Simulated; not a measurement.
# Cu4As4S4, r2SCAN: a self-consistent calculation at fixed positions

Program: an electronic-structure code (development build), plane waves with its own PAW datasets. The cell matches entry 9014265 of the Crystallography Open Database, at 0.976 times its volume per atom.

## Input

Lengths are in Å, energies in eV and positions fractional. Keys for the starting density, mixing and convergence are left out.

```yaml
crystal:
  lattice:
    - [11.26258525, 0.0, 0.0]
    - [0.0, 3.7231195, 0.0]
    - [0.0, 0.0, 5.40814348]
  atoms:
    - { symbol: Cu, position: [0.1732, 0.25, 0.061] }
    - { symbol: Cu, position: [0.3268, 0.75, 0.561] }
    - { symbol: Cu, position: [0.6732, 0.25, 0.439] }
    - { symbol: Cu, position: [0.8268, 0.75, 0.939] }
    - { symbol: As, position: [0.0146, 0.25, 0.352] }
    - { symbol: As, position: [0.4854, 0.75, 0.852] }
    - { symbol: As, position: [0.5146, 0.25, 0.148] }
    - { symbol: As, position: [0.9854, 0.75, 0.648] }
    - { symbol: S, position: [0.1651, 0.75, 0.817] }
    - { symbol: S, position: [0.3349, 0.25, 0.317] }
    - { symbol: S, position: [0.6651, 0.75, 0.683] }
    - { symbol: S, position: [0.8349, 0.25, 0.183] }
kpoints:
  mp_grid: { grid: [2, 5, 4], shift: [0.5, 0.0, 0.0] }
magnetization:
  spin_polarized: false
scf:
  occupations: { method: fermi_dirac }
  lower_state_search: "off"
hamiltonian:
  pseudopotentials: { kind: paw }
  xc: r2scan
basis:
  ecutwfc: 500
```

## Result

- Free energy: -49609.3158 eV per cell, -4134.1096 eV per atom (its zero depends on the PAW datasets)
- Energy extrapolated to zero smearing: -49609.2985 eV per cell
- Valence electrons: 160
- k-points at the start of the run: 9
- Spin: not polarised

Electrons near each atom are the smooth valence density's integral over a sphere (radii in Å: Cu 1.40, As 1.40, S 1.32). The spheres may overlap, only waves up to 11 Å⁻¹ are summed, and the values aren't ionic charges.

| Atom | Electrons |
|---|---|
| Cu 1 | 18.85 |
| Cu 2 | 18.85 |
| Cu 3 | 18.85 |
| Cu 4 | 18.85 |
| As 5 | 14.25 |
| As 6 | 14.25 |
| As 7 | 14.25 |
| As 8 | 14.25 |
| S 9 | 5.54 |
| S 10 | 5.54 |
| S 11 | 5.54 |
| S 12 | 5.54 |

Long-wave Fourier components of the smooth valence density, as its integral over the cell times exp(-iG·r), in electrons:

| h k l | d, Å | Re | Im |
|---|---|---|---|
| 2 0 0 | 5.631 | 2.50 | 0.00 |
| 1 0 1 | 4.875 | 3.07 | 0.00 |
| 1 0 -1 | 4.875 | 3.07 | 0.00 |
| 2 0 1 | 3.901 | -14.9 | 0.00 |
| 2 0 -1 | 3.901 | 14.9 | 0.00 |
| 2 1 0 | 3.106 | -46.6 | 0.00 |
| 2 -1 0 | 3.106 | 46.6 | 0.00 |
| 3 0 1 | 3.084 | -82.4 | 0.00 |
| 3 0 -1 | 3.084 | -82.4 | 0.00 |
| 0 1 1 | 3.067 | -64.4 | 0.00 |
| 0 1 -1 | 3.067 | 64.4 | 0.00 |
| 1 1 1 | 2.959 | -42.0 | 0.00 |
| 1 1 -1 | 2.959 | -42.0 | 0.00 |
| 1 -1 1 | 2.959 | 42.0 | 0.00 |

This state isn't known to be the ground state.
